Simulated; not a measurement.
# ErC6SbBa2, r2SCAN: a self-consistent calculation at fixed positions

Program: an electronic-structure code (development build), plane waves with its own PAW datasets. The cell is a known structure type with other elements put in, at an estimated volume. It was generated, and needn't be a real material.

## Input

Lengths are in Å, energies in eV and positions fractional. Keys for the starting density, mixing and convergence are left out.

```yaml
crystal:
  lattice:
    - [0.0, 4.131103, 4.131103]
    - [4.131103, 0.0, 4.131103]
    - [4.131103, 4.131103, 0.0]
  atoms:
    - { symbol: Er, position: [0.5, 0.5, 0.5] }
    - { symbol: C, position: [0.765, 0.235, 0.235] }
    - { symbol: C, position: [0.235, 0.765, 0.235] }
    - { symbol: C, position: [0.235, 0.765, 0.765] }
    - { symbol: C, position: [0.765, 0.235, 0.765] }
    - { symbol: C, position: [0.235, 0.235, 0.765] }
    - { symbol: C, position: [0.765, 0.765, 0.235] }
    - { symbol: Sb, position: [0.0, 0.0, 0.0] }
    - { symbol: Ba, position: [0.25, 0.25, 0.25] }
    - { symbol: Ba, position: [0.75, 0.75, 0.75] }
kpoints:
  mp_grid: { grid: [4, 4, 4], shift: [0.0, 0.0, 0.0] }
magnetization:
  spin_polarized: false
scf:
  occupations: { method: gaussian, width: 0.1547 }
  lower_state_search: standard
hamiltonian:
  pseudopotentials: { kind: paw }
  xc: r2scan
basis:
  ecutwfc: 500
```

## Result

- Free energy: -32014.6150 eV per cell, -3201.4615 eV per atom (its zero depends on the PAW datasets)
- Energy extrapolated to zero smearing: -32014.5390 eV per cell
- Valence electrons: 81
- k-points at the start of the run: 8
- Spin: not polarised

Electrons near each atom are the smooth valence density's integral over a sphere (radii in Å: Er 1.40, C 1.06, Sb 1.40, Ba 1.40). The spheres may overlap, only waves up to 11 Å⁻¹ are summed, and the values aren't ionic charges.

| Atom | Electrons |
|---|---|
| Er 1 | 20.82 |
| C 2 | 3.71 |
| C 3 | 3.71 |
| C 4 | 3.71 |
| C 5 | 3.71 |
| C 6 | 3.71 |
| C 7 | 3.71 |
| Sb 8 | 14.85 |
| Ba 9 | 7.51 |
| Ba 10 | 7.51 |

Long-wave Fourier components of the smooth valence density, as its integral over the cell times exp(-iG·r), in electrons:

| h k l | d, Å | Re | Im |
|---|---|---|---|
| 0 0 1 | 4.770 | -4.76 | 0.00 |
| 0 1 0 | 4.770 | -4.76 | 0.00 |
| 1 0 0 | 4.770 | -4.76 | 0.00 |
| 1 1 1 | 4.770 | -4.76 | 0.00 |
| 0 1 1 | 4.131 | 23.4 | 0.00 |
| 1 0 1 | 4.131 | 23.4 | 0.00 |
| 1 1 0 | 4.131 | 23.4 | 0.00 |
| 0 1 -1 | 2.921 | 25.0 | 0.00 |
| 1 0 -1 | 2.921 | 25.0 | 0.00 |
| 1 1 2 | 2.921 | 25.0 | 0.00 |
| 1 2 1 | 2.921 | 25.0 | 0.00 |
| 1 -1 0 | 2.921 | 25.0 | 0.00 |
| 2 1 1 | 2.921 | 25.0 | 0.00 |
| 0 1 2 | 2.491 | -5.41 | 0.00 |

This state isn't known to be the ground state.
